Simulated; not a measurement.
# Bi2O6K2, PBE: a self-consistent calculation at fixed positions

Program: an electronic-structure code (development build), plane waves with its own PAW datasets. The cell is a known structure type with other elements put in, at an estimated volume. It was generated, and needn't be a real material.

## Input

Lengths are in Å, energies in eV and positions fractional. Keys for the starting density, mixing and convergence are left out.

```yaml
crystal:
  lattice:
    - [3.000298, 5.196662, 0.0]
    - [-3.000298, 5.196662, 0.0]
    - [0.0, -3.464441, 5.744575]
  atoms:
    - { symbol: Bi, position: [0.3428, 0.3428, 0.0284] }
    - { symbol: Bi, position: [0.6572, 0.6572, 0.9716] }
    - { symbol: O, position: [0.5368, 0.943, 0.7767] }
    - { symbol: O, position: [0.2969, 0.5368, 0.7767] }
    - { symbol: O, position: [0.943, 0.2969, 0.7767] }
    - { symbol: O, position: [0.4632, 0.057, 0.2233] }
    - { symbol: O, position: [0.7031, 0.4632, 0.2233] }
    - { symbol: O, position: [0.057, 0.7031, 0.2233] }
    - { symbol: K, position: [0.1446, 0.1446, 0.4338] }
    - { symbol: K, position: [0.8554, 0.8554, 0.5662] }
kpoints:
  mp_grid: { grid: [4, 4, 3], shift: [0.0, 0.0, 0.5] }
magnetization:
  spin_polarized: false
scf:
  occupations: { method: fermi_dirac }
  lower_state_search: "off"
hamiltonian:
  pseudopotentials: { kind: paw }
  xc: pbe
basis:
  ecutwfc: 420
```

## Result

- Free energy: -31268.9215 eV per cell, -3126.8921 eV per atom (its zero depends on the PAW datasets)
- Energy extrapolated to zero smearing: -31268.9168 eV per cell
- Valence electrons: 84
- k-points at the start of the run: 26
- Spin: not polarised

Electrons near each atom are the smooth valence density's integral over a sphere (radii in Å: Bi 1.40, O 0.95, K 1.40). The spheres may overlap, only waves up to 11 Å⁻¹ are summed, and the values aren't ionic charges.

| Atom | Electrons |
|---|---|
| Bi 1 | 12.67 |
| Bi 2 | 12.67 |
| O 3 | 5.51 |
| O 4 | 5.51 |
| O 5 | 5.51 |
| O 6 | 5.51 |
| O 7 | 5.51 |
| O 8 | 5.51 |
| K 9 | 7.92 |
| K 10 | 7.92 |

Long-wave Fourier components of the smooth valence density, as the integral over the cell of the density times exp(-iG·r), in electrons:

| h k l | d, Å | Re | Im |
|---|---|---|---|
| 0 0 1 | 5.745 | 15.7 | 0.00 |
| 0 1 0 | 4.975 | -7.30 | 0.00 |
| 1 1 -1 | 4.975 | -7.30 | 0.00 |
| 1 0 0 | 4.975 | -7.30 | 0.00 |
| 0 1 -1 | 4.450 | -16.1 | 0.00 |
| 1 1 0 | 4.450 | -16.1 | 0.00 |
| 1 0 -1 | 4.450 | -16.1 | 0.00 |
| 0 1 1 | 3.317 | -18.5 | 0.00 |
| 1 1 -2 | 3.317 | -18.5 | 0.00 |
| 1 0 1 | 3.317 | -18.5 | 0.00 |
| 1 2 -1 | 3.000 | 13.3 | 0.00 |
| 1 -1 0 | 3.000 | 13.3 | 0.00 |
| 2 1 -1 | 3.000 | 13.3 | 0.00 |
| 0 1 -2 | 2.872 | -3.39 | 0.00 |

This state isn't known to be the ground state.
